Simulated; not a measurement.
# Os4Se8, PBE: a self-consistent calculation at fixed positions

Program: an electronic-structure code (development build), plane waves with its own PAW datasets. The cell is a known structure type with other elements put in, at an estimated volume. It was generated, and needn't be a real material. It carries a charge of -1 e.

## Input

Lengths are in Å, energies in eV and positions fractional. Keys for the starting density, mixing and convergence are left out.

```yaml
crystal:
  lattice:
    - [5.94488, 0.0, 0.0]
    - [0.0, 5.94488, 0.0]
    - [0.0, 0.0, 5.94488]
  atoms:
    - { symbol: Os, position: [0.0, 0.0, 0.0] }
    - { symbol: Os, position: [0.5, 0.0, 0.5] }
    - { symbol: Os, position: [0.5, 0.5, 0.0] }
    - { symbol: Os, position: [0.0, 0.5, 0.5] }
    - { symbol: Se, position: [0.384, 0.384, 0.384] }
    - { symbol: Se, position: [0.116, 0.616, 0.884] }
    - { symbol: Se, position: [0.884, 0.116, 0.616] }
    - { symbol: Se, position: [0.616, 0.884, 0.116] }
    - { symbol: Se, position: [0.616, 0.616, 0.616] }
    - { symbol: Se, position: [0.884, 0.384, 0.116] }
    - { symbol: Se, position: [0.116, 0.884, 0.384] }
    - { symbol: Se, position: [0.384, 0.116, 0.884] }
kpoints:
  mp_grid: { grid: [3, 3, 3], shift: [0.0, 0.0, 0.0] }
magnetization:
  spin_polarized: false
scf:
  occupations: { method: gaussian, width: 0.0127 }
  lower_state_search: "off"
hamiltonian:
  pseudopotentials: { kind: paw }
  xc: pbe
total_charge: -1
basis:
  ecutwfc: 420
```

## Result

- Free energy: -89275.6227 eV per cell, -7439.6352 eV per atom (its zero depends on the PAW datasets)
- Energy extrapolated to zero smearing: -89275.6203 eV per cell
- Valence electrons: 193
- k-points at the start of the run: 4
- Spin: not polarised

Electrons near each atom are the smooth valence density's integral over a sphere (radii in Å: Os 1.40, Se 1.40). The spheres may overlap, only waves up to 11 Å⁻¹ are summed, and the values aren't ionic charges.

| Atom | Electrons |
|---|---|
| Os 1 | 15.19 |
| Os 2 | 15.19 |
| Os 3 | 15.19 |
| Os 4 | 15.19 |
| Se 5 | 15.39 |
| Se 6 | 15.39 |
| Se 7 | 15.39 |
| Se 8 | 15.39 |
| Se 9 | 15.39 |
| Se 10 | 15.39 |
| Se 11 | 15.39 |
| Se 12 | 15.39 |

Long-wave Fourier components of the smooth valence density, as the integral over the cell of the density times exp(-iG·r), in electrons:

| h k l | d, Å | Re | Im |
|---|---|---|---|
| 1 1 1 | 3.432 | 2.47 | 0.00 |
| 1 1 -1 | 3.432 | 2.47 | 0.00 |
| 1 -1 1 | 3.432 | 2.47 | 0.00 |
| 1 -1 -1 | 3.432 | 2.47 | 0.00 |
| 0 0 2 | 2.972 | 45.9 | 0.00 |
| 0 2 0 | 2.972 | 45.9 | 0.00 |
| 2 0 0 | 2.972 | 45.9 | 0.00 |
| 0 2 1 | 2.659 | 52.7 | 0.00 |
| 0 2 -1 | 2.659 | -52.7 | 0.00 |
| 1 0 2 | 2.659 | 52.7 | 0.00 |
| 1 0 -2 | 2.659 | -52.7 | 0.00 |
| 2 1 0 | 2.659 | 52.7 | 0.00 |
| 2 -1 0 | 2.659 | -52.7 | 0.00 |
| 1 1 2 | 2.427 | -36.7 | 0.00 |

This state isn't known to be the ground state.
